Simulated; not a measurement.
# Rh3SiLu, PBEsol: a self-consistent calculation at fixed positions

Program: an electronic-structure code (development build), plane waves with its own PAW datasets. The cell is a known structure type with other elements put in, then strained and with its atoms displaced. It was generated, and needn't be a real material.

## Input

Lengths are in Å, energies in eV and positions fractional. Keys for the starting density, mixing and convergence are left out.

```yaml
crystal:
  lattice:
    - [4.286058, -0.060629, -0.100832]
    - [-0.060629, 4.367204, -0.026573]
    - [-0.100832, -0.026573, 4.34563]
  atoms:
    - { symbol: Rh, position: [0.982713, 0.485523, 0.50652] }
    - { symbol: Rh, position: [0.517623, 0.009837, 0.509229] }
    - { symbol: Rh, position: [0.515903, 0.504229, 0.001227] }
    - { symbol: Si, position: [0.482369, 0.496716, 0.492046] }
    - { symbol: Lu, position: [0.012583, 0.011359, 0.995932] }
kpoints:
  mp_grid: { grid: [4, 4, 4], shift: [0.0, 0.0, 0.0] }
magnetization:
  spin_polarized: false
scf:
  occupations: { method: fermi_dirac }
  lower_state_search: "off"
hamiltonian:
  pseudopotentials: { kind: paw }
  xc: pbesol
basis:
  ecutwfc: 420
```

## Result

- Free energy: -34251.9526 eV per cell, -6850.3905 eV per atom (its zero depends on the PAW datasets)
- Energy extrapolated to zero smearing: -34251.9407 eV per cell
- Valence electrons: 80
- k-points at the start of the run: 36
- Spin: not polarised

Electrons near each atom are the smooth valence density's integral over a sphere (radii in Å: Rh 1.40, Si 1.40, Lu 1.40). The spheres may overlap, only waves up to 11 Å⁻¹ are summed, and the values aren't ionic charges.

| Atom | Electrons |
|---|---|
| Rh 1 | 16.62 |
| Rh 2 | 16.55 |
| Rh 3 | 16.56 |
| Si 4 | 5.51 |
| Lu 5 | 22.81 |

Long-wave Fourier components of the smooth valence density, as its integral over the cell times exp(-iG·r), in electrons:

| h k l | d, Å | Re | Im |
|---|---|---|---|
| 0 1 0 | 4.366 | 4.63 | -3.23 |
| 0 0 1 | 4.342 | 4.69 | 1.64 |
| 1 0 0 | 4.281 | 4.71 | 2.45 |
| 1 0 -1 | 3.123 | 7.70 | -2.99 |
| 1 -1 0 | 3.101 | 7.60 | -0.49 |
| 0 1 -1 | 3.099 | 7.44 | -0.03 |
| 0 1 1 | 3.058 | 7.61 | 1.54 |
| 1 1 0 | 3.014 | 7.58 | -4.06 |
| 1 0 1 | 2.979 | 7.34 | -2.09 |
| 1 -1 -1 | 2.554 | 42.3 | -0.48 |
| 1 1 -1 | 2.526 | 41.3 | -2.68 |
| 1 -1 1 | 2.495 | 41.3 | -1.67 |
| 1 1 1 | 2.429 | 39.8 | -3.71 |
| 0 2 0 | 2.183 | 36.2 | -1.90 |

This state isn't known to be the ground state.
